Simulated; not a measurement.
# Mg2V4O8, r2SCAN: a self-consistent calculation at fixed positions

Program: an electronic-structure code (development build), plane waves with its own PAW datasets. The cell is a known structure type with other elements put in, at an estimated volume. It was generated, and needn't be a real material.

## Input

Lengths are in Å, energies in eV and positions fractional. Keys for the starting density, mixing and convergence are left out.

```yaml
crystal:
  lattice:
    - [0.0, 5.71561756, 0.0]
    - [5.71561756, 0.0, 0.0]
    - [2.85780878, 2.85780878, -4.63277443]
  atoms:
    - { symbol: Mg, position: [0.0, 0.0, 0.0] }
    - { symbol: Mg, position: [0.75, 0.25, 0.5] }
    - { symbol: V, position: [0.875, 0.625, 0.75] }
    - { symbol: V, position: [0.375, 0.625, 0.25] }
    - { symbol: V, position: [0.375, 0.625, 0.75] }
    - { symbol: V, position: [0.375, 0.125, 0.25] }
    - { symbol: O, position: [0.624, 0.377, 0.246] }
    - { symbol: O, position: [0.127, 0.38, 0.746] }
    - { symbol: O, position: [0.13, 0.377, 0.246] }
    - { symbol: O, position: [0.127, 0.874, 0.746] }
    - { symbol: O, position: [0.126, 0.873, 0.254] }
    - { symbol: O, position: [0.623, 0.376, 0.754] }
    - { symbol: O, position: [0.62, 0.873, 0.254] }
    - { symbol: O, position: [0.623, 0.87, 0.754] }
kpoints:
  mp_grid: { grid: [4, 4, 4], shift: [0.0, 0.0, 0.0] }
magnetization:
  spin_polarized: false
scf:
  occupations: { method: fermi_dirac }
  lower_state_search: "off"
hamiltonian:
  pseudopotentials: { kind: paw }
  xc: r2scan
basis:
  ecutwfc: 500
```

## Result

- Free energy: -20082.1319 eV per cell, -1434.4380 eV per atom (its zero depends on the PAW datasets)
- Energy extrapolated to zero smearing: -20081.9272 eV per cell
- Valence electrons: 120
- k-points at the start of the run: 13
- Spin: not polarised

Electrons near each atom are the smooth valence density's integral over a sphere (radii in Å: Mg 1.40, V 1.40, O 0.95). The spheres may overlap, only waves up to 11 Å⁻¹ are summed, and the values aren't ionic charges.

| Atom | Electrons |
|---|---|
| Mg 1 | 10.51 |
| Mg 2 | 10.51 |
| V 3 | 12.52 |
| V 4 | 12.52 |
| V 5 | 12.52 |
| V 6 | 12.52 |
| O 7 | 5.77 |
| O 8 | 5.77 |
| O 9 | 5.77 |
| O 10 | 5.77 |
| O 11 | 5.77 |
| O 12 | 5.77 |
| O 13 | 5.77 |
| O 14 | 5.77 |

Long-wave Fourier components of the smooth valence density, as its integral over the cell times exp(-iG·r), in electrons:

| h k l | d, Å | Re | Im |
|---|---|---|---|
| 0 1 0 | 4.864 | -6.97 | 6.97 |
| 0 1 1 | 4.864 | -6.97 | -6.97 |
| 1 0 0 | 4.864 | -6.97 | -6.97 |
| 1 0 1 | 4.864 | -6.97 | 6.97 |
| 1 1 0 | 3.046 | 14.3 | 0.00 |
| 1 1 2 | 3.046 | 14.3 | 0.00 |
| 1 -1 1 | 3.046 | 14.3 | 0.00 |
| 1 -1 -1 | 3.046 | 14.3 | 0.00 |
| 0 2 1 | 2.858 | 14.0 | 0.00 |
| 2 0 1 | 2.858 | 14.0 | 0.00 |
| 0 1 2 | 2.717 | 17.5 | -17.5 |
| 0 1 -1 | 2.717 | 17.5 | 17.5 |
| 1 0 2 | 2.717 | 17.5 | 17.5 |
| 1 0 -1 | 2.717 | 17.5 | -17.5 |

This state isn't known to be the ground state.
